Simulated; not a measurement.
# Sc2Te2Se, r2SCAN: a self-consistent calculation at fixed positions

Program: an electronic-structure code (development build), plane waves with its own PAW datasets. The cell is a crystal's, with a point defect. It was generated, and needn't be a real material.

## Input

Lengths are in Å, energies in eV and positions fractional. Keys for the starting density, mixing and convergence are left out.

```yaml
crystal:
  lattice:
    - [-3.179322, 6.377959, 3.179783]
    - [3.199554, 0.001113, 3.197789]
    - [3.198776, 3.197761, 0.001892]
  atoms:
    - { symbol: Sc, position: [0.005904, 0.976686, 0.026638] }
    - { symbol: Sc, position: [0.504554, 0.501321, 0.026031] }
    - { symbol: Te, position: [0.255661, 0.750422, 0.489124] }
    - { symbol: Te, position: [0.744368, 0.245212, 0.516179] }
    - { symbol: Se, position: [0.370699, 0.03199, 0.879428] }
kpoints:
  mp_grid: { grid: [3, 5, 5], shift: [0.5, 0.5, 0.0] }
magnetization:
  spin_polarized: false
scf:
  occupations: { method: fermi_dirac }
  lower_state_search: "off"
hamiltonian:
  pseudopotentials: { kind: paw }
  xc: r2scan
basis:
  ecutwfc: 500
```

## Result

- Free energy: -23750.3893 eV per cell, -4750.0779 eV per atom (its zero depends on the PAW datasets)
- Energy extrapolated to zero smearing: -23750.3441 eV per cell
- Valence electrons: 70
- k-points at the start of the run: 38
- Spin: not polarised

Electrons near each atom are the smooth valence density's integral over a sphere (radii in Å: Sc 1.40, Te 1.40, Se 1.40). The spheres may overlap, only waves up to 11 Å⁻¹ are summed, and the values aren't ionic charges.

| Atom | Electrons |
|---|---|
| Sc 1 | 9.32 |
| Sc 2 | 9.53 |
| Te 3 | 14.42 |
| Te 4 | 14.20 |
| Se 5 | 15.65 |

Long-wave Fourier components of the smooth valence density, as its integral over the cell times exp(-iG·r), in electrons:

| h k l | d, Å | Re | Im |
|---|---|---|---|
| 1 0 0 | 7.353 | -11.3 | -10.9 |
| 0 1 1 | 3.858 | 12.2 | 7.82 |
| 0 1 0 | 3.855 | 12.4 | -1.41 |
| 1 0 1 | 3.855 | -1.17 | -12.7 |
| 1 1 1 | 3.692 | -10.0 | -13.8 |
| 1 -1 0 | 3.691 | -14.1 | -11.6 |
| 0 0 1 | 3.689 | 1.28 | 6.41 |
| 2 0 0 | 3.677 | -8.04 | 11.2 |
| 1 -1 -1 | 3.194 | 21.8 | -1.97 |
| 2 0 1 | 3.193 | 24.4 | 4.41 |
| 1 1 0 | 3.192 | 23.6 | -5.79 |
| 2 1 1 | 2.930 | -6.07 | 9.54 |
| 2 -1 0 | 2.929 | -1.91 | 9.22 |
| 1 0 -1 | 2.928 | -8.66 | -0.59 |

This state isn't known to be the ground state.
